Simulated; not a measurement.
# TaN2, PBE: a self-consistent calculation at fixed positions

Program: an electronic-structure code (development build), plane waves with its own PAW datasets. The system is an isolated atom, molecule or cluster in a periodic box.

## Input

Lengths are in Å, energies in eV and positions fractional. Keys for the starting density, mixing and convergence are left out.

```yaml
crystal:
  lattice:
    - [12.296381, 0.0, 0.0]
    - [0.0, 12.296381, 0.0]
    - [0.0, 0.0, 12.296381]
  atoms:
    - { symbol: Ta, position: [0.5, 0.5, 0.5] }
    - { symbol: "N", position: [0.5, 0.5, 0.677327896] }
    - { symbol: "N", position: [0.5, 0.5, 0.322672104] }
kpoints:
  mp_grid: { grid: [1, 1, 1], shift: [0.0, 0.0, 0.0] }
magnetization:
  spin_polarized: false
scf:
  occupations: { method: gaussian, width: 0.0272 }
  lower_state_search: "off"
hamiltonian:
  pseudopotentials: { kind: paw }
  xc: pbe
basis:
  ecutwfc: 420
```

## Result

- Free energy: -10686.5620 eV per cell, -3562.1873 eV per atom (its zero depends on the PAW datasets)
- Energy extrapolated to zero smearing: -10686.5338 eV per cell
- Valence electrons: 23
- k-points at the start of the run: 1
- Spin: not polarised

Electrons near each atom are the smooth valence density's integral over a sphere (radii in Å: Ta 1.40, N 1.02). The spheres may overlap, only waves up to 11 Å⁻¹ are summed, and the values aren't ionic charges.

| Atom | Electrons |
|---|---|
| Ta 1 | 10.67 |
| N 2 | 4.29 |
| N 3 | 4.29 |

Long-wave Fourier components of the smooth valence density, as its integral over the cell times exp(-iG·r), in electrons:

| h k l | d, Å | Re | Im |
|---|---|---|---|
| 0 0 1 | 12.296 | -16.3 | 0.00 |
| 0 1 0 | 12.296 | -22.1 | 0.00 |
| 1 0 0 | 12.296 | -22.1 | 0.00 |
| 0 1 1 | 8.695 | 15.7 | 0.00 |
| 0 1 -1 | 8.695 | 15.7 | 0.00 |
| 1 0 1 | 8.695 | 15.7 | 0.00 |
| 1 0 -1 | 8.695 | 15.7 | 0.00 |
| 1 1 0 | 8.695 | 21.2 | 0.00 |
| 1 -1 0 | 8.695 | 21.2 | 0.00 |
| 1 1 1 | 7.099 | -15.0 | 0.00 |
| 1 1 -1 | 7.099 | -15.0 | 0.00 |
| 1 -1 1 | 7.099 | -15.0 | 0.00 |
| 1 -1 -1 | 7.099 | -15.0 | 0.00 |
| 0 0 2 | 6.148 | 4.45 | 0.00 |

This state isn't known to be the ground state.
